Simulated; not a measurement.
# AgCe, PBE: a self-consistent calculation at fixed positions

Program: an electronic-structure code (development build), plane waves with its own PAW datasets. The cell is strained, with displaced atoms. It was generated, and needn't be a real material.

## Input

Lengths are in Å, energies in eV and positions fractional. Keys for the starting density, mixing and convergence are left out.

```yaml
crystal:
  lattice:
    - [3.811048, -0.006405, -0.002295]
    - [-0.006405, 3.804234, 0.005285]
    - [-0.002295, 0.005285, 3.815546]
  atoms:
    - { symbol: Ag, position: [0.980829, 0.906444, 0.076313] }
    - { symbol: Ce, position: [0.555095, 0.486275, 0.520594] }
kpoints:
  mp_grid: { grid: [5, 5, 5], shift: [0.0, 0.5, 0.5] }
magnetization:
  spin_polarized: true
scf:
  occupations: { method: gaussian, width: 0.0164 }
hamiltonian:
  pseudopotentials: { kind: paw }
  xc: pbe
basis:
  ecutwfc: 420
```

## Result

- Free energy: -14166.0197 eV per cell, -7083.0099 eV per atom (its zero depends on the PAW datasets)
- Energy extrapolated to zero smearing: -14166.0193 eV per cell
- Valence electrons: 31
- k-points at the start of the run: 63
- Spin: collinear
- Total spin moment of the cell: about 0.9 μB

Electrons near each atom are the smooth valence density's integral over a sphere (radii in Å: Ag 1.40, Ce 1.40). The spheres may overlap, only waves up to 11 Å⁻¹ are summed, and the values aren't ionic charges. The spin moments are the program's own, from other spheres that don't overlap.

| Atom | Electrons | Spin moment, μB |
|---|---|---|
| Ag 1 | 18.11 | 0.00 |
| Ce 2 | 9.31 | 0.83 |

Long-wave Fourier components of the smooth valence density, as its integral over the cell times exp(-iG·r), in electrons:

| h k l | d, Å | Re | Im |
|---|---|---|---|
| 0 0 1 | 3.816 | 6.69 | -5.95 |
| 1 0 0 | 3.811 | 8.56 | 3.93 |
| 0 1 0 | 3.804 | 5.85 | 7.58 |
| 1 0 -1 | 2.698 | 13.2 | 5.73 |
| 0 1 1 | 2.698 | 15.2 | 1.09 |
| 1 -1 0 | 2.697 | 13.7 | -6.78 |
| 1 0 1 | 2.695 | 14.1 | -5.78 |
| 0 1 -1 | 2.690 | 9.18 | 10.9 |
| 1 1 0 | 2.688 | 12.3 | 6.55 |
| 1 -1 -1 | 2.205 | 7.11 | 0.83 |
| 1 -1 1 | 2.199 | 3.46 | -6.33 |
| 1 1 1 | 2.199 | 6.91 | 3.02 |
| 1 1 -1 | 2.196 | 1.13 | 8.95 |
| 0 0 2 | 1.908 | 5.60 | -6.67 |

This state isn't known to be the ground state. An open f shell has many self-consistent states, and a run often ends in a higher one.
